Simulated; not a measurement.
# Cu4O8Li2, PBE +U: a self-consistent calculation at fixed positions

Program: an electronic-structure code (development build), plane waves with its own PAW datasets. The cell is a known structure type with other elements put in, at an estimated volume. It was generated, and needn't be a real material.

## Input

Lengths are in Å, energies in eV and positions fractional. Keys for the starting density, mixing and convergence are left out.

```yaml
crystal:
  lattice:
    - [0.0, 4.0930236, 4.0930236]
    - [4.0930236, 0.0, 4.0930236]
    - [4.0930236, 4.0930236, 0.0]
  atoms:
    - { symbol: Cu, position: [0.5, 0.5, 0.5], spin: 1.0 }
    - { symbol: Cu, position: [0.0, 0.5, 0.5], spin: 1.0 }
    - { symbol: Cu, position: [0.5, 0.5, 0.0], spin: -1.0 }
    - { symbol: Cu, position: [0.5, 0.0, 0.5], spin: -1.0 }
    - { symbol: O, position: [0.26147, 0.26147, 0.26147] }
    - { symbol: O, position: [0.28441, 0.73853, 0.73853] }
    - { symbol: O, position: [0.26147, 0.26147, 0.71559] }
    - { symbol: O, position: [0.73853, 0.28441, 0.73853] }
    - { symbol: O, position: [0.71559, 0.26147, 0.26147] }
    - { symbol: O, position: [0.73853, 0.73853, 0.73853] }
    - { symbol: O, position: [0.26147, 0.71559, 0.26147] }
    - { symbol: O, position: [0.73853, 0.73853, 0.28441] }
    - { symbol: Li, position: [0.125, 0.125, 0.125] }
    - { symbol: Li, position: [0.875, 0.875, 0.875] }
kpoints:
  mp_grid: { grid: [4, 4, 4], shift: [0.0, 0.0, 0.0] }
magnetization:
  spin_polarized: true
scf:
  occupations: { method: gaussian, width: 0.0198 }
hamiltonian:
  pseudopotentials: { kind: paw }
  xc: pbe
  hubbard:
    projectors: all-electron-ortho-atomic
    sites: [{ species: Cu, l: d, u_eff: 4.22 }]
basis:
  ecutwfc: 420
```

## Result

- Free energy: -31433.9874 eV per cell, -2245.2848 eV per atom (its zero depends on the PAW datasets)
- Energy extrapolated to zero smearing: -31433.9859 eV per cell
- Valence electrons: 130
- k-points at the start of the run: 18
- Spin: collinear
- Total spin moment of the cell: about -6.0 μB

Electrons near each atom are the smooth valence density's integral over a sphere (radii in Å: Cu 1.40, O 0.95, Li 1.40). The spheres may overlap, only waves up to 11 Å⁻¹ are summed, and the values aren't ionic charges. The spin moments are the program's own, from other spheres that don't overlap.

| Atom | Electrons | Spin moment, μB |
|---|---|---|
| Cu 1 | 19.55 | -0.71 |
| Cu 2 | 19.55 | -0.71 |
| Cu 3 | 19.55 | -0.71 |
| Cu 4 | 19.55 | -0.71 |
| O 5 | 5.58 | -0.35 |
| O 6 | 5.58 | -0.35 |
| O 7 | 5.58 | -0.35 |
| O 8 | 5.58 | -0.35 |
| O 9 | 5.58 | -0.35 |
| O 10 | 5.58 | -0.35 |
| O 11 | 5.58 | -0.35 |
| O 12 | 5.58 | -0.35 |
| Li 13 | 3.75 | -0.01 |
| Li 14 | 3.75 | -0.01 |

Long-wave Fourier components of the smooth valence density, as its integral over the cell times exp(-iG·r), in electrons:

| h k l | d, Å | Re | Im |
|---|---|---|---|
| 0 0 1 | 4.726 | -34.6 | 0.00 |
| 0 1 0 | 4.726 | -34.6 | 0.00 |
| 1 0 0 | 4.726 | -34.6 | 0.00 |
| 1 1 1 | 4.726 | 34.6 | 0.00 |
| 0 1 -1 | 2.894 | 4.45 | 0.00 |
| 1 0 -1 | 2.894 | 4.45 | 0.00 |
| 1 1 2 | 2.894 | -4.45 | 0.00 |
| 1 -1 0 | 2.894 | 4.45 | 0.00 |
| 1 2 1 | 2.894 | -4.45 | 0.00 |
| 2 1 1 | 2.894 | -4.45 | 0.00 |
| 0 1 2 | 2.468 | -27.4 | 0.00 |
| 0 2 1 | 2.468 | -27.4 | 0.00 |
| 1 0 2 | 2.468 | -27.4 | 0.00 |
| 1 1 -1 | 2.468 | 27.4 | 0.00 |

This state isn't known to be the ground state.
